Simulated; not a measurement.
# O4Pd4, a composed functional: a self-consistent calculation at fixed positions

Program: an electronic-structure code (development build), plane waves with its own PAW datasets. The cell is strained, with displaced atoms. It was generated, and needn't be a real material.

## Input

Lengths are in Å, energies in eV and positions fractional. Keys for the starting density, mixing and convergence are left out.

```yaml
crystal:
  lattice:
    - [5.92943, -0.00222, -0.113846]
    - [-0.00111, 2.976536, -0.031435]
    - [-0.100087, -0.055272, 5.411675]
  atoms:
    - { symbol: O, position: [0.985556, 0.033948, 0.256009] }
    - { symbol: O, position: [0.474224, 0.990595, 0.271232] }
    - { symbol: O, position: [0.029907, 0.984622, 0.768637] }
    - { symbol: O, position: [0.494553, 0.032816, 0.753138] }
    - { symbol: Pd, position: [0.264866, 0.046999, 0.990706] }
    - { symbol: Pd, position: [0.774132, 0.98641, 0.969075] }
    - { symbol: Pd, position: [0.00981, 0.438403, 0.51002] }
    - { symbol: Pd, position: [0.519955, 0.451229, 0.465797] }
kpoints:
  mp_grid: { grid: [3, 6, 4], shift: [0.5, 0.5, 0.5] }
magnetization:
  spin_polarized: false
scf:
  occupations: { method: fermi_dirac }
  lower_state_search: "off"
hamiltonian:
  pseudopotentials: { kind: paw }
  xc: { exchange: { slater: 0.28, b88: 0.72 }, correlation: lda }
basis:
  ecutwfc: 420
```

## Result

- Free energy: -30219.7120 eV per cell, -3777.4640 eV per atom (its zero depends on the PAW datasets)
- Energy extrapolated to zero smearing: -30219.6752 eV per cell
- Valence electrons: 96
- k-points at the start of the run: 36
- Spin: not polarised

Electrons near each atom are the smooth valence density's integral over a sphere (radii in Å: O 0.95, Pd 1.40). The spheres may overlap, only waves up to 11 Å⁻¹ are summed, and the values aren't ionic charges.

| Atom | Electrons |
|---|---|
| O 1 | 5.76 |
| O 2 | 5.91 |
| O 3 | 5.87 |
| O 4 | 5.73 |
| Pd 5 | 18.06 |
| Pd 6 | 17.70 |
| Pd 7 | 17.80 |
| Pd 8 | 18.08 |

Long-wave Fourier components of the smooth valence density, as the integral over the cell of the density times exp(-iG·r), in electrons:

| h k l | d, Å | Re | Im |
|---|---|---|---|
| 1 0 0 | 5.926 | 0.97 | -0.70 |
| 0 0 1 | 5.408 | -0.13 | 1.57 |
| 1 0 -1 | 4.072 | 2.01 | -5.04 |
| 1 0 1 | 3.922 | 0.66 | 2.64 |
| 0 1 0 | 2.976 | 17.8 | -11.3 |
| 2 0 0 | 2.963 | 16.8 | 2.29 |
| 0 0 2 | 2.704 | 24.6 | 10.9 |
| 1 -1 0 | 2.661 | 4.34 | -1.23 |
| 1 1 0 | 2.658 | -2.71 | -1.76 |
| 2 0 -1 | 2.641 | -42.1 | 12.4 |
| 0 1 -1 | 2.631 | 39.6 | 0.91 |
| 0 1 1 | 2.585 | 37.8 | 8.76 |
| 2 0 1 | 2.558 | -37.0 | 4.26 |
| 1 0 -2 | 2.496 | 4.27 | 5.72 |

This state isn't known to be the ground state.
